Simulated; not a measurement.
# O2N4C2H8, a composed functional: a self-consistent calculation at fixed positions

Program: an electronic-structure code (development build), plane waves with its own PAW datasets. The cell matches entry 2022025 of the Crystallography Open Database, at 0.968 times its volume per atom.

## Input

Lengths are in Å, energies in eV and positions fractional. Keys for the starting density, mixing and convergence are left out.

```yaml
crystal:
  lattice:
    - [5.5169844, 0.0, 0.0]
    - [0.0, 5.5169844, 0.0]
    - [0.0, 0.0, 4.63474164]
  atoms:
    - { symbol: O, position: [0.0, 0.5, 0.59646] }
    - { symbol: O, position: [0.5, 0.0, 0.40354] }
    - { symbol: "N", position: [0.14488, 0.64488, 0.17833] }
    - { symbol: "N", position: [0.64488, 0.85512, 0.82167] }
    - { symbol: "N", position: [0.85512, 0.35512, 0.17833] }
    - { symbol: "N", position: [0.35512, 0.14488, 0.82167] }
    - { symbol: C, position: [0.0, 0.5, 0.32812] }
    - { symbol: C, position: [0.5, 0.0, 0.67188] }
    - { symbol: H, position: [0.2516, 0.7516, 0.2893] }
    - { symbol: H, position: [0.7516, 0.7484, 0.7107] }
    - { symbol: H, position: [0.7484, 0.2484, 0.2893] }
    - { symbol: H, position: [0.2484, 0.2516, 0.7107] }
    - { symbol: H, position: [0.1438, 0.6438, 0.9707] }
    - { symbol: H, position: [0.6438, 0.8562, 0.0293] }
    - { symbol: H, position: [0.8562, 0.3562, 0.9707] }
    - { symbol: H, position: [0.3562, 0.1438, 0.0293] }
kpoints:
  mp_grid: { grid: [3, 3, 4], shift: [0.0, 0.0, 0.0] }
magnetization:
  spin_polarized: false
scf:
  occupations: { method: fermi_dirac }
  lower_state_search: "off"
hamiltonian:
  pseudopotentials: { kind: paw }
  xc: { exchange: rpbe, correlation: pbe }
basis:
  ecutwfc: 420
```

## Result

- Free energy: -3315.6732 eV per cell, -207.2296 eV per atom (its zero depends on the PAW datasets)
- Energy extrapolated to zero smearing: -3315.6732 eV per cell
- Valence electrons: 48
- k-points at the start of the run: 9
- Spin: not polarised

Electrons near each atom are the smooth valence density's integral over a sphere (radii in Å: O 0.95, N 1.02, C 1.06, H 0.66). The spheres may overlap, only waves up to 11 Å⁻¹ are summed, and the values aren't ionic charges.

| Atom | Electrons |
|---|---|
| O 1 | 6.02 |
| O 2 | 6.02 |
| N 3 | 5.78 |
| N 4 | 5.78 |
| N 5 | 5.78 |
| N 6 | 5.78 |
| C 7 | 5.79 |
| C 8 | 5.79 |
| H 9 | 1.03 |
| H 10 | 1.03 |
| H 11 | 1.03 |
| H 12 | 1.03 |
| H 13 | 1.06 |
| H 14 | 1.06 |
| H 15 | 1.06 |
| H 16 | 1.06 |

Long-wave Fourier components of the smooth valence density, as its integral over the cell times exp(-iG·r), in electrons:

| h k l | d, Å | Re | Im |
|---|---|---|---|
| 0 0 1 | 4.635 | -1.86 | 0.00 |
| 1 1 0 | 3.901 | -22.5 | 0.00 |
| 1 -1 0 | 3.901 | -22.5 | 0.00 |
| 0 1 1 | 3.549 | 0.00 | 6.97 |
| 0 1 -1 | 3.549 | 0.00 | -6.97 |
| 1 0 1 | 3.549 | 0.00 | -6.97 |
| 1 0 -1 | 3.549 | 0.00 | 6.97 |
| 1 1 1 | 2.985 | 6.30 | -9.73 |
| 1 1 -1 | 2.985 | 6.30 | 9.73 |
| 1 -1 1 | 2.985 | 6.30 | 9.73 |
| 1 -1 -1 | 2.985 | 6.30 | -9.73 |
| 0 2 0 | 2.759 | 6.57 | 0.00 |
| 2 0 0 | 2.759 | 6.57 | 0.00 |
| 1 2 0 | 2.467 | -10.4 | 0.00 |

This state isn't known to be the ground state.
